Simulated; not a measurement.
# OsB, a composed functional: a self-consistent calculation at fixed positions

Program: an electronic-structure code (development build), plane waves with its own PAW datasets. The cell is a known structure type with other elements put in, then strained and with its atoms displaced. It was generated, and needn't be a real material.

## Input

Lengths are in Å, energies in eV and positions fractional. Keys for the starting density, mixing and convergence are left out.

```yaml
crystal:
  lattice:
    - [2.700751, 0.005695, 0.004866]
    - [0.005695, 2.702395, 0.004089]
    - [0.004866, 0.004089, 2.682665]
  atoms:
    - { symbol: Os, position: [0.520509, 0.508103, 0.518081] }
    - { symbol: B, position: [0.977743, 0.06549, 0.121812] }
kpoints:
  mp_grid: { grid: [7, 7, 7], shift: [0.5, 0.5, 0.5] }
magnetization:
  spin_polarized: false
scf:
  occupations: { method: cold, width: 0.2448 }
  lower_state_search: "off"
hamiltonian:
  pseudopotentials: { kind: paw }
  xc: { exchange: { slater: 0.41, pbe: 0.59 }, correlation: lda }
basis:
  ecutwfc: 420
```

## Result

- Free energy: -11482.1388 eV per cell, -5741.0694 eV per atom (its zero depends on the PAW datasets)
- Energy extrapolated to zero smearing: -11482.1433 eV per cell
- Valence electrons: 19
- k-points at the start of the run: 172
- Spin: not polarised

Electrons near each atom are the smooth valence density's integral over a sphere (radii in Å: Os 1.40, B 1.15). The spheres may overlap, only waves up to 11 Å⁻¹ are summed, and the values aren't ionic charges.

| Atom | Electrons |
|---|---|
| Os 1 | 15.56 |
| B 2 | 3.29 |

Long-wave Fourier components of the smooth valence density, as the integral over the cell of the density times exp(-iG·r), in electrons:

| h k l | d, Å | Re | Im |
|---|---|---|---|
| 0 1 0 | 2.702 | -7.05 | -0.10 |
| 1 0 0 | 2.701 | -6.90 | 1.25 |
| 0 0 1 | 2.683 | -7.20 | 0.03 |
| 1 1 0 | 1.914 | 5.00 | -0.95 |
| 0 1 1 | 1.907 | 4.68 | -1.15 |
| 1 0 1 | 1.907 | 4.83 | -1.38 |
| 1 -1 0 | 1.906 | 4.93 | -0.12 |
| 0 1 -1 | 1.901 | 4.99 | 0.45 |
| 1 0 -1 | 1.900 | 4.80 | 0.27 |
| 1 1 1 | 1.562 | -2.76 | 0.75 |
| 1 1 -1 | 1.555 | -2.80 | 0.25 |
| 1 -1 1 | 1.554 | -2.74 | 0.53 |
| 1 -1 -1 | 1.554 | -2.87 | -0.04 |
| 0 2 0 | 1.351 | 1.72 | -0.18 |

This state isn't known to be the ground state.
